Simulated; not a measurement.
# Au4Br4, LDA: a self-consistent calculation at fixed positions

Program: an electronic-structure code (development build), plane waves with its own PAW datasets. The cell matches entry 1510609 of the Crystallography Open Database, at 1.042 times its volume per atom.

## Input

Lengths are in Å, energies in eV and positions fractional. Keys for the starting density, mixing and convergence are left out.

```yaml
crystal:
  lattice:
    - [-3.517765, 3.517765, 4.689677]
    - [3.517765, -3.517765, 4.689677]
    - [3.517765, 3.517765, -4.689677]
  atoms:
    - { symbol: Au, position: [0.0, 0.0, 0.0] }
    - { symbol: Au, position: [0.0, 0.5, 0.0] }
    - { symbol: Au, position: [0.5, 0.0, 0.5] }
    - { symbol: Au, position: [0.0, 0.0, 0.5] }
    - { symbol: Br, position: [0.43, 0.18, 0.25] }
    - { symbol: Br, position: [0.18, 0.43, 0.75] }
    - { symbol: Br, position: [0.57, 0.82, 0.75] }
    - { symbol: Br, position: [0.82, 0.57, 0.25] }
kpoints:
  mp_grid: { grid: [3, 3, 4], shift: [0.0, 0.0, 0.0] }
magnetization:
  spin_polarized: false
scf:
  occupations: { method: fermi_dirac }
  lower_state_search: "off"
hamiltonian:
  pseudopotentials: { kind: paw }
  xc: lda
basis:
  ecutwfc: 420
```

## Result

- Free energy: -62234.6797 eV per cell, -7779.3350 eV per atom (its zero depends on the PAW datasets)
- Energy extrapolated to zero smearing: -62234.6797 eV per cell
- Valence electrons: 104
- k-points at the start of the run: 14
- Spin: not polarised

Electrons near each atom are the smooth valence density's integral over a sphere (radii in Å: Au 1.40, Br 1.40). The spheres may overlap, only waves up to 11 Å⁻¹ are summed, and the values aren't ionic charges.

| Atom | Electrons |
|---|---|
| Au 1 | 17.79 |
| Au 2 | 17.79 |
| Au 3 | 17.79 |
| Au 4 | 17.79 |
| Br 5 | 6.14 |
| Br 6 | 6.14 |
| Br 7 | 6.14 |
| Br 8 | 6.14 |

Long-wave Fourier components of the smooth valence density, as its integral over the cell times exp(-iG·r), in electrons:

| h k l | d, Å | Re | Im |
|---|---|---|---|
| 0 1 0 | 5.628 | 27.5 | 0.00 |
| 0 1 -1 | 5.628 | -27.5 | 0.00 |
| 1 0 0 | 5.628 | 27.5 | 0.00 |
| 1 0 -1 | 5.628 | 27.5 | 0.00 |
| 1 -1 1 | 3.518 | -14.2 | 0.00 |
| 1 -1 -1 | 3.518 | 14.2 | 0.00 |
| 0 2 -1 | 3.413 | 10.5 | 0.00 |
| 2 0 -1 | 3.413 | -10.5 | 0.00 |
| 1 1 0 | 3.413 | -10.5 | 0.00 |
| 1 1 -2 | 3.413 | 10.5 | 0.00 |
| 0 1 1 | 2.983 | -25.8 | 0.00 |
| 0 1 -2 | 2.983 | 25.8 | 0.00 |
| 1 0 1 | 2.983 | 25.8 | 0.00 |
| 1 0 -2 | 2.983 | 25.8 | 0.00 |

This state isn't known to be the ground state.
